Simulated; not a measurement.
# Ti4B2O8, r2SCAN +U: a self-consistent calculation at fixed positions

Program: an electronic-structure code (development build), plane waves with its own PAW datasets. The cell is a known structure type with other elements put in, at an estimated volume. It was generated, and needn't be a real material.

## Input

Lengths are in Å, energies in eV and positions fractional. Keys for the starting density, mixing and convergence are left out.

```yaml
crystal:
  lattice:
    - [0.0, 3.9616018, 3.9616018]
    - [3.9616018, 0.0, 3.9616018]
    - [3.9616018, 3.9616018, 0.0]
  atoms:
    - { symbol: Ti, position: [0.625, 0.625, 0.625] }
    - { symbol: Ti, position: [0.125, 0.625, 0.625] }
    - { symbol: Ti, position: [0.625, 0.625, 0.125] }
    - { symbol: Ti, position: [0.625, 0.125, 0.625] }
    - { symbol: B, position: [0.0, 0.0, 0.0] }
    - { symbol: B, position: [0.25, 0.25, 0.25] }
    - { symbol: O, position: [0.3687, 0.3687, 0.3687] }
    - { symbol: O, position: [0.3561, 0.8813, 0.8813] }
    - { symbol: O, position: [0.3687, 0.3687, 0.8939] }
    - { symbol: O, position: [0.8813, 0.3561, 0.8813] }
    - { symbol: O, position: [0.8939, 0.3687, 0.3687] }
    - { symbol: O, position: [0.8813, 0.8813, 0.8813] }
    - { symbol: O, position: [0.3687, 0.8939, 0.3687] }
    - { symbol: O, position: [0.8813, 0.8813, 0.3561] }
kpoints:
  mp_grid: { grid: [4, 4, 4], shift: [0.0, 0.0, 0.0] }
magnetization:
  spin_polarized: false
scf:
  occupations: { method: fermi_dirac, width: 0.1424 }
  lower_state_search: "off"
hamiltonian:
  pseudopotentials: { kind: paw }
  xc: r2scan
  hubbard:
    projectors: all-electron-ortho-atomic
    sites: [{ species: Ti, l: d, u: 3.64, j: 0.86 }]
basis:
  ecutwfc: 500
```

## Result

- Free energy: -14884.6847 eV per cell, -1063.1918 eV per atom (its zero depends on the PAW datasets)
- Energy extrapolated to zero smearing: -14884.4792 eV per cell
- Valence electrons: 102
- k-points at the start of the run: 8
- Spin: not polarised

Electrons near each atom are the smooth valence density's integral over a sphere (radii in Å: Ti 1.40, B 1.15, O 0.95). The spheres may overlap, only waves up to 11 Å⁻¹ are summed, and the values aren't ionic charges.

| Atom | Electrons |
|---|---|
| Ti 1 | 11.81 |
| Ti 2 | 11.81 |
| Ti 3 | 11.81 |
| Ti 4 | 11.81 |
| B 5 | 3.39 |
| B 6 | 3.39 |
| O 7 | 5.88 |
| O 8 | 5.88 |
| O 9 | 5.88 |
| O 10 | 5.88 |
| O 11 | 5.88 |
| O 12 | 5.88 |
| O 13 | 5.88 |
| O 14 | 5.88 |

Eigenvalues of the Hubbard occupation matrices (for one spin):

- Ti 1 3d: 0.19 0.19 0.25 0.25 0.42
- Ti 2 3d: 0.19 0.19 0.25 0.25 0.42
- Ti 3 3d: 0.19 0.19 0.25 0.25 0.42
- Ti 4 3d: 0.19 0.19 0.25 0.25 0.42

Long-wave Fourier components of the smooth valence density, as its integral over the cell times exp(-iG·r), in electrons:

| h k l | d, Å | Re | Im |
|---|---|---|---|
| 0 0 1 | 4.574 | -9.55 | 9.55 |
| 0 1 0 | 4.574 | -9.55 | 9.55 |
| 1 0 0 | 4.574 | -9.55 | 9.55 |
| 1 1 1 | 4.574 | -9.55 | -9.55 |
| 0 1 -1 | 2.801 | 2.21 | 0.00 |
| 1 0 -1 | 2.801 | 2.21 | 0.00 |
| 1 1 2 | 2.801 | 2.21 | 0.00 |
| 1 2 1 | 2.801 | 2.21 | 0.00 |
| 1 -1 0 | 2.801 | 2.21 | 0.00 |
| 2 1 1 | 2.801 | 2.21 | 0.00 |
| 0 1 2 | 2.389 | 9.43 | 9.43 |
| 0 2 1 | 2.389 | 9.43 | 9.43 |
| 1 0 2 | 2.389 | 9.43 | 9.43 |
| 1 1 -1 | 2.389 | 9.43 | -9.43 |

This state isn't known to be the ground state.
